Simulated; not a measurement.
# Br6Rb2Cd, r2SCAN: a self-consistent calculation at fixed positions

Program: an electronic-structure code (development build), plane waves with its own PAW datasets. The cell is a known structure type with other elements put in, then strained and with its atoms displaced. It was generated, and needn't be a real material.

## Input

Lengths are in Å, energies in eV and positions fractional. Keys for the starting density, mixing and convergence are left out.

```yaml
crystal:
  lattice:
    - [0.008786, 5.380869, 5.445444]
    - [5.336646, 0.147735, 5.306495]
    - [5.435528, 5.340802, 0.048853]
  atoms:
    - { symbol: Br, position: [0.741839, 0.251266, 0.240866] }
    - { symbol: Br, position: [0.229598, 0.729575, 0.27498] }
    - { symbol: Br, position: [0.254962, 0.75124, 0.746642] }
    - { symbol: Br, position: [0.730304, 0.235693, 0.768683] }
    - { symbol: Br, position: [0.231192, 0.249692, 0.743929] }
    - { symbol: Br, position: [0.777366, 0.724243, 0.245243] }
    - { symbol: Rb, position: [0.270874, 0.274461, 0.218007] }
    - { symbol: Rb, position: [0.75166, 0.765749, 0.714412] }
    - { symbol: Cd, position: [0.994957, 0.979095, 0.028333] }
kpoints:
  mp_grid: { grid: [3, 3, 3], shift: [0.0, 0.5, 0.5] }
magnetization:
  spin_polarized: false
scf:
  occupations: { method: fermi_dirac, width: 0.0359 }
  lower_state_search: "off"
hamiltonian:
  pseudopotentials: { kind: paw }
  xc: r2scan
basis:
  ecutwfc: 500
```

## Result

- Free energy: -31590.9718 eV per cell, -3510.1080 eV per atom (its zero depends on the PAW datasets)
- Energy extrapolated to zero smearing: -31590.9420 eV per cell
- Valence electrons: 80
- k-points at the start of the run: 14
- Spin: not polarised

Electrons near each atom are the smooth valence density's integral over a sphere (radii in Å: Br 1.40, Rb 1.40, Cd 1.40). The spheres may overlap, only waves up to 11 Å⁻¹ are summed, and the values aren't ionic charges.

| Atom | Electrons |
|---|---|
| Br 1 | 6.05 |
| Br 2 | 6.05 |
| Br 3 | 6.00 |
| Br 4 | 5.98 |
| Br 5 | 5.99 |
| Br 6 | 6.05 |
| Rb 7 | 7.44 |
| Rb 8 | 7.44 |
| Cd 9 | 18.75 |

Long-wave Fourier components of the smooth valence density, as its integral over the cell times exp(-iG·r), in electrons:

| h k l | d, Å | Re | Im |
|---|---|---|---|
| 1 1 1 | 6.245 | 20.8 | -0.13 |
| 1 0 0 | 6.230 | 18.2 | 0.59 |
| 0 0 1 | 6.167 | 17.3 | -3.15 |
| 0 1 0 | 6.017 | 16.1 | 2.26 |
| 0 1 1 | 5.380 | 14.4 | -1.37 |
| 1 1 0 | 5.348 | 14.3 | 7.35 |
| 1 0 1 | 5.284 | 14.3 | -3.67 |
| 2 1 1 | 3.828 | 18.0 | -2.25 |
| 1 0 -1 | 3.826 | 16.8 | 3.03 |
| 1 1 2 | 3.809 | 17.1 | 0.10 |
| 1 2 1 | 3.761 | 17.3 | 0.58 |
| 1 -1 0 | 3.732 | 17.2 | -2.04 |
| 0 1 -1 | 3.694 | 16.4 | -1.53 |
| 2 1 0 | 3.265 | 13.4 | 2.40 |

This state isn't known to be the ground state.
